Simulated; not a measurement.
# NiCr2S4, r2SCAN +U: a self-consistent calculation at fixed positions

Program: an electronic-structure code (development build), plane waves with its own PAW datasets. The cell is strained, with displaced atoms. It was generated, and needn't be a real material.

## Input

Lengths are in Å, energies in eV and positions fractional. Keys for the starting density, mixing and convergence are left out.

```yaml
crystal:
  lattice:
    - [-0.072498, 3.444009, 0.055842]
    - [6.160794, -0.125918, -0.059124]
    - [-2.955351, 1.691867, -5.287113]
  atoms:
    - { symbol: Ni, position: [0.484499, 0.504453, 0.003448] }
    - { symbol: Cr, position: [0.245611, 0.770522, 0.516267] }
    - { symbol: Cr, position: [0.74354, 0.235, 0.49006] }
    - { symbol: S, position: [0.860738, 0.472974, 0.266859] }
    - { symbol: S, position: [0.140384, 0.521084, 0.740809] }
    - { symbol: S, position: [0.399174, 0.942528, 0.235212] }
    - { symbol: S, position: [0.605475, 0.055348, 0.761491] }
kpoints:
  mp_grid: { grid: [5, 4, 4], shift: [0.0, 0.0, 0.5] }
magnetization:
  spin_polarized: true
scf:
  occupations: { method: fermi_dirac }
hamiltonian:
  pseudopotentials: { kind: paw }
  xc: r2scan
  hubbard:
    projectors: all-electron-ortho-atomic
    sites: [{ species: Cr, l: d, u_eff: 4.51 }]
basis:
  ecutwfc: 500
```

## Result

- Free energy: -16234.7207 eV per cell, -2319.2458 eV per atom (its zero depends on the PAW datasets)
- Energy extrapolated to zero smearing: -16234.7144 eV per cell
- Valence electrons: 70
- k-points at the start of the run: 40
- Spin: collinear
- Total spin moment of the cell: about 8.0 μB

Electrons near each atom are the smooth valence density's integral over a sphere (radii in Å: Ni 1.38, Cr 1.40, S 1.32). The spheres may overlap, only waves up to 11 Å⁻¹ are summed, and the values aren't ionic charges. The spin moments are the program's own, from other spheres that don't overlap.

| Atom | Electrons | Spin moment, μB |
|---|---|---|
| Ni 1 | 17.59 | 1.33 |
| Cr 2 | 13.37 | 3.10 |
| Cr 3 | 13.41 | 3.10 |
| S 4 | 5.53 | -0.03 |
| S 5 | 5.54 | -0.03 |
| S 6 | 5.47 | -0.18 |
| S 7 | 5.48 | -0.17 |

Long-wave Fourier components of the smooth valence density, as the integral over the cell of the density times exp(-iG·r), in electrons:

| h k l | d, Å | Re | Im |
|---|---|---|---|
| 0 1 0 | 5.423 | -13.9 | 0.29 |
| 0 0 1 | 5.341 | -7.70 | 0.15 |
| 0 1 -1 | 5.244 | -17.2 | 0.20 |
| 1 0 0 | 3.306 | -15.1 | -1.32 |
| 1 0 1 | 3.244 | -11.9 | -1.15 |
| 0 1 1 | 3.135 | -15.4 | 0.86 |
| 0 2 -1 | 3.076 | 27.1 | -0.89 |
| 1 -1 1 | 3.056 | 27.2 | 2.19 |
| 0 1 -2 | 3.031 | -14.6 | 0.19 |
| 1 1 0 | 2.953 | 26.3 | 1.23 |
| 0 2 0 | 2.711 | 3.35 | 0.07 |
| 1 -1 0 | 2.709 | -12.0 | 0.89 |
| 0 0 2 | 2.670 | 21.4 | -1.12 |
| 0 2 -2 | 2.622 | -11.4 | -0.54 |

This state isn't known to be the ground state.
